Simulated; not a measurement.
# La2PdO3, a composed functional: a self-consistent calculation at fixed positions

Program: an electronic-structure code (development build), plane waves with its own PAW datasets. The cell is a crystal's, with a point defect. It was generated, and needn't be a real material.

## Input

Lengths are in Å, energies in eV and positions fractional. Keys for the starting density, mixing and convergence are left out.

```yaml
crystal:
  lattice:
    - [-0.002038, 4.092993, -0.00617]
    - [4.087914, -0.002038, 0.002211]
    - [2.039497, 2.055079, -6.400133]
  atoms:
    - { symbol: La, position: [0.339377, 0.344382, 0.294557] }
    - { symbol: La, position: [0.645731, 0.65335, 0.704675] }
    - { symbol: Pd, position: [0.996197, 0.996939, 0.002092] }
    - { symbol: O, position: [0.995417, 0.498871, 0.011322] }
    - { symbol: O, position: [0.748177, 0.252396, 0.502428] }
    - { symbol: O, position: [0.235168, 0.750725, 0.5004] }
kpoints:
  mp_grid: { grid: [5, 5, 3], shift: [0.0, 0.5, 0.0] }
magnetization:
  spin_polarized: false
scf:
  occupations: { method: fermi_dirac }
  lower_state_search: "off"
hamiltonian:
  pseudopotentials: { kind: paw }
  xc: { exchange: rpw86, correlation: lyp }
total_charge: -2
basis:
  ecutwfc: 420
```

## Result

- Free energy: -21322.1398 eV per cell, -3553.6900 eV per atom (its zero depends on the PAW datasets)
- Energy extrapolated to zero smearing: -21322.0914 eV per cell
- Valence electrons: 60
- k-points at the start of the run: 38
- Spin: not polarised

Electrons near each atom are the smooth valence density's integral over a sphere (radii in Å: La 1.40, Pd 1.40, O 0.95). The spheres may overlap, only waves up to 11 Å⁻¹ are summed, and the values aren't ionic charges.

| Atom | Electrons |
|---|---|
| La 1 | 8.45 |
| La 2 | 8.45 |
| Pd 3 | 17.63 |
| O 4 | 5.74 |
| O 5 | 5.78 |
| O 6 | 5.78 |

Long-wave Fourier components of the smooth valence density, as its integral over the cell times exp(-iG·r), in electrons:

| h k l | d, Å | Re | Im |
|---|---|---|---|
| 0 0 1 | 6.398 | 5.84 | -0.53 |
| 1 0 1 | 3.902 | 11.0 | -0.46 |
| 0 1 0 | 3.895 | 2.32 | 0.17 |
| 1 0 0 | 3.895 | 12.6 | 0.18 |
| 0 1 1 | 3.893 | 1.69 | 0.34 |
| 0 0 2 | 3.199 | 18.7 | -1.19 |
| 1 0 2 | 2.958 | 23.8 | -0.13 |
| 0 1 -1 | 2.953 | 14.8 | 0.04 |
| 0 1 2 | 2.950 | 14.4 | 0.61 |
| 1 0 -1 | 2.949 | 23.1 | 1.18 |
| 1 -1 0 | 2.894 | 5.56 | -0.29 |
| 1 1 1 | 2.891 | 5.51 | 0.62 |
| 1 -1 1 | 2.639 | 12.8 | 0.50 |
| 1 1 2 | 2.636 | 13.3 | 0.75 |

This state isn't known to be the ground state.
